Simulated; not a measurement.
# H8Y8C4Sc, a composed functional: a self-consistent calculation at fixed positions

Program: an electronic-structure code (development build), plane waves with its own PAW datasets. The cell is a crystal's, with a point defect. It was generated, and needn't be a real material.

## Input

Lengths are in Å, energies in eV and positions fractional. Keys for the starting density, mixing and convergence are left out.

```yaml
crystal:
  lattice:
    - [5.773457, 3.274804, 0.015115]
    - [-3.715104, 6.317742, -0.005567]
    - [0.014682, 0.003204, 6.165903]
  atoms:
    - { symbol: H, position: [0.200123, 0.205491, 0.655729] }
    - { symbol: H, position: [0.168366, 0.765823, 0.612632] }
    - { symbol: H, position: [0.672532, 0.035328, 0.604813] }
    - { symbol: H, position: [0.660217, 0.516272, 0.612126] }
    - { symbol: H, position: [0.303292, 0.524895, 0.418123] }
    - { symbol: H, position: [0.315873, 0.997886, 0.417404] }
    - { symbol: H, position: [0.833384, 0.272024, 0.388259] }
    - { symbol: H, position: [0.852918, 0.738272, 0.409429] }
    - { symbol: "Y", position: [0.180879, 0.22028, 0.232417] }
    - { symbol: "Y", position: [0.14783, 0.79337, 0.250261] }
    - { symbol: "Y", position: [0.65067, 0.998112, 0.258186] }
    - { symbol: "Y", position: [0.663538, 0.492647, 0.260104] }
    - { symbol: "Y", position: [0.318293, 0.527725, 0.73703] }
    - { symbol: "Y", position: [0.315191, 0.994839, 0.779806] }
    - { symbol: "Y", position: [0.795258, 0.235906, 0.822296] }
    - { symbol: "Y", position: [0.86764, 0.737187, 0.7962] }
    - { symbol: C, position: [0.034057, 0.987854, 0.974965] }
    - { symbol: C, position: [0.968643, 0.477, 0.015638] }
    - { symbol: C, position: [0.492235, 0.739499, 0.964101] }
    - { symbol: C, position: [0.537407, 0.2763, 0.979757] }
    - { symbol: Sc, position: [0.963172, 0.011423, 0.494106] }
kpoints:
  mp_grid: { grid: [3, 3, 3], shift: [0.0, 0.5, 0.5] }
magnetization:
  spin_polarized: false
scf:
  occupations: { method: fermi_dirac }
  lower_state_search: "off"
hamiltonian:
  pseudopotentials: { kind: paw }
  xc: { exchange: { rpbe: 0.84, pbe: 0.16 }, correlation: vwn5 }
basis:
  ecutwfc: 420
```

## Result

- Free energy: -34512.7255 eV per cell, -1643.4631 eV per atom (its zero depends on the PAW datasets)
- Energy extrapolated to zero smearing: -34512.5566 eV per cell
- Valence electrons: 123
- k-points at the start of the run: 14
- Spin: not polarised

Electrons near each atom are the smooth valence density's integral over a sphere (radii in Å: H 0.66, Y 1.40, C 1.06, Sc 1.40). The spheres may overlap, only waves up to 11 Å⁻¹ are summed, and the values aren't ionic charges.

| Atom | Electrons |
|---|---|
| H 1 | 0.73 |
| H 2 | 0.75 |
| H 3 | 0.74 |
| H 4 | 0.71 |
| H 5 | 0.73 |
| H 6 | 0.75 |
| H 7 | 0.70 |
| H 8 | 0.72 |
| Y 9 | 8.99 |
| Y 10 | 9.12 |
| Y 11 | 9.00 |
| Y 12 | 8.89 |
| Y 13 | 8.92 |
| Y 14 | 9.17 |
| Y 15 | 9.35 |
| Y 16 | 9.03 |
| C 17 | 3.78 |
| C 18 | 3.59 |
| C 19 | 3.54 |
| C 20 | 3.76 |
| Sc 21 | 10.18 |

Long-wave Fourier components of the smooth valence density, as its integral over the cell times exp(-iG·r), in electrons:

| h k l | d, Å | Re | Im |
|---|---|---|---|
| 0 1 0 | 7.328 | 13.6 | 0.59 |
| 1 0 0 | 6.637 | 10.0 | 1.04 |
| 0 0 1 | 6.166 | 7.00 | 0.39 |
| 1 -1 0 | 4.958 | 6.44 | -6.65 |
| 1 1 0 | 4.881 | 14.7 | -0.28 |
| 0 1 -1 | 4.721 | -4.35 | 0.74 |
| 0 1 1 | 4.715 | -9.62 | -4.79 |
| 1 0 1 | 4.528 | -3.37 | 1.00 |
| 1 0 -1 | 4.507 | -7.13 | 1.74 |
| 1 -1 1 | 3.872 | -10.8 | -7.81 |
| 1 -1 -1 | 3.856 | -7.01 | -1.62 |
| 1 1 1 | 3.832 | -9.56 | -2.03 |
| 1 1 -1 | 3.823 | -3.04 | -6.50 |
| 0 2 0 | 3.664 | 8.76 | -2.37 |

This state isn't known to be the ground state.
